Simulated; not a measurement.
# ClC2O2F, PBE: a self-consistent calculation at fixed positions

Program: an electronic-structure code (development build), plane waves with its own PAW datasets. The system is an isolated atom, molecule or cluster in a periodic box.

## Input

Lengths are in Å, energies in eV and positions fractional. Keys for the starting density, mixing and convergence are left out.

```yaml
crystal:
  lattice:
    - [15.508323, 0.0, 0.0]
    - [0.0, 15.508323, 0.0]
    - [0.0, 0.0, 15.508323]
  atoms:
    - { symbol: Cl, position: [0.5, 0.5, 0.5] }
    - { symbol: C, position: [0.610230272, 0.5, 0.545284449] }
    - { symbol: O, position: [0.678821472, 0.5, 0.573462867] }
    - { symbol: C, position: [0.444884864, 0.595462216, 0.545284449] }
    - { symbol: O, position: [0.410589264, 0.654863938, 0.573462867] }
    - { symbol: F, position: [0.454136261, 0.420561674, 0.53768319] }
kpoints:
  mp_grid: { grid: [1, 1, 1], shift: [0.0, 0.0, 0.0] }
magnetization:
  spin_polarized: false
scf:
  occupations: { method: cold, width: 0.0977 }
  lower_state_search: "off"
hamiltonian:
  pseudopotentials: { kind: paw }
  xc: pbe
basis:
  ecutwfc: 420
```

## Result

- Free energy: -3511.4451 eV per cell, -585.2409 eV per atom (its zero depends on the PAW datasets)
- Energy extrapolated to zero smearing: -3511.4451 eV per cell
- Valence electrons: 34
- k-points at the start of the run: 1
- Spin: not polarised

Electrons near each atom are the smooth valence density's integral over a sphere (radii in Å: Cl 1.28, C 1.06, O 0.95, F 0.96). The spheres may overlap, only waves up to 11 Å⁻¹ are summed, and the values aren't ionic charges.

| Atom | Electrons |
|---|---|
| Cl 1 | 7.32 |
| C 2 | 4.86 |
| O 3 | 5.95 |
| C 4 | 4.86 |
| O 5 | 5.95 |
| F 6 | 6.86 |

Long-wave Fourier components of the smooth valence density, as its integral over the cell times exp(-iG·r), in electrons:

| h k l | d, Å | Re | Im |
|---|---|---|---|
| 0 0 1 | 15.508 | -31.6 | 9.11 |
| 0 1 0 | 15.508 | -29.2 | 3.76 |
| 1 0 0 | 15.508 | -27.6 | 1.36 |
| 0 1 1 | 10.966 | 25.3 | -10.6 |
| 0 1 -1 | 10.966 | 29.2 | 4.25 |
| 1 0 1 | 10.966 | 25.1 | -7.79 |
| 1 0 -1 | 10.966 | 26.7 | 5.57 |
| 1 1 0 | 10.966 | 25.8 | -6.11 |
| 1 -1 0 | 10.966 | 21.1 | -0.24 |
| 1 1 1 | 8.954 | -21.0 | 11.6 |
| 1 1 -1 | 8.954 | -27.2 | -1.18 |
| 1 -1 1 | 8.954 | -20.1 | 4.41 |
| 1 -1 -1 | 8.954 | -19.9 | -3.85 |
| 0 0 2 | 7.754 | 25.2 | -16.1 |

This state isn't known to be the ground state.
